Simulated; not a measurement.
# Sm4Ir4P2Ni2Y, a composed functional: a self-consistent calculation at fixed positions

Program: an electronic-structure code (development build), plane waves with its own PAW datasets. The cell is a stack of two films. It was generated, and needn't be a real material.

## Input

Lengths are in Å, energies in eV and positions fractional. Keys for the starting density, mixing and convergence are left out.

```yaml
crystal:
  lattice:
    - [3.749158, 0.025064, -0.017236]
    - [-0.025064, -3.712452, 0.011859]
    - [-0.086522, -0.059531, 18.5263]
  atoms:
    - { symbol: Sm, position: [0.020066, 0.064793, 0.126813] }
    - { symbol: Sm, position: [0.049314, 0.039953, 0.299753] }
    - { symbol: Sm, position: [0.062647, 0.058159, 0.463711] }
    - { symbol: Sm, position: [0.035094, 0.016013, 0.635936] }
    - { symbol: Ir, position: [0.521415, 0.547877, 0.047775] }
    - { symbol: Ir, position: [0.503905, 0.512528, 0.213988] }
    - { symbol: Ir, position: [0.553233, 0.561242, 0.378803] }
    - { symbol: Ir, position: [0.514101, 0.554397, 0.554763] }
    - { symbol: P, position: [0.603796, 0.222357, 0.865754] }
    - { symbol: P, position: [0.614773, 0.145208, 0.7271] }
    - { symbol: Ni, position: [0.551672, 0.698492, 0.934451] }
    - { symbol: Ni, position: [0.104031, 0.159456, 0.938629] }
    - { symbol: "Y", position: [0.105504, 0.711393, 0.802937] }
kpoints:
  mp_grid: { grid: [5, 5, 1], shift: [0.5, 0.0, 0.5] }
magnetization:
  spin_polarized: false
scf:
  occupations: { method: fermi_dirac }
  lower_state_search: "off"
hamiltonian:
  pseudopotentials: { kind: paw }
  xc:
    exchange: { pbe: { weight: 1.0, kappa: 0.457, mu: 0.137 } }
    correlation: pbe
basis:
  ecutwfc: 420
```

## Result

- Free energy: -96625.0968 eV per cell, -7432.6998 eV per atom (its zero depends on the PAW datasets)
- Energy extrapolated to zero smearing: -96623.6539 eV per cell
- Valence electrons: 189
- k-points at the start of the run: 13
- Spin: not polarised

Electrons near each atom are the smooth valence density's integral over a sphere (radii in Å: Sm 1.40, Ir 1.40, P 1.39, Ni 1.38, Y 1.40). The spheres may overlap, only waves up to 11 Å⁻¹ are summed, and the values aren't ionic charges.

| Atom | Electrons |
|---|---|
| Sm 1 | 13.76 |
| Sm 2 | 13.83 |
| Sm 3 | 13.78 |
| Sm 4 | 13.98 |
| Ir 5 | 15.86 |
| Ir 6 | 15.78 |
| Ir 7 | 15.82 |
| Ir 8 | 15.78 |
| P 9 | 4.94 |
| P 10 | 4.73 |
| Ni 11 | 18.23 |
| Ni 12 | 17.62 |
| Y 13 | 9.01 |

Long-wave Fourier components of the smooth valence density, as its integral over the cell times exp(-iG·r), in electrons:

| h k l | d, Å | Re | Im |
|---|---|---|---|
| 0 0 1 | 18.525 | 11.4 | -12.6 |
| 0 0 2 | 9.263 | 22.5 | 9.74 |
| 0 0 3 | 6.175 | 7.08 | 24.0 |
| 0 0 4 | 4.631 | -9.39 | 13.2 |
| 1 0 0 | 3.749 | -8.02 | -8.99 |
| 0 1 0 | 3.712 | -2.07 | 4.81 |
| 0 0 5 | 3.705 | -3.15 | 17.1 |
| 1 0 -1 | 3.681 | -10.0 | -9.13 |
| 1 0 1 | 3.668 | -5.32 | 6.31 |
| 0 1 1 | 3.644 | -9.66 | 10.3 |
| 0 1 -1 | 3.635 | -0.17 | -8.63 |
| 1 0 -2 | 3.486 | -14.4 | 1.75 |
| 1 0 2 | 3.464 | -10.1 | -2.94 |
| 0 1 2 | 3.453 | -11.4 | 1.49 |

This state isn't known to be the ground state.
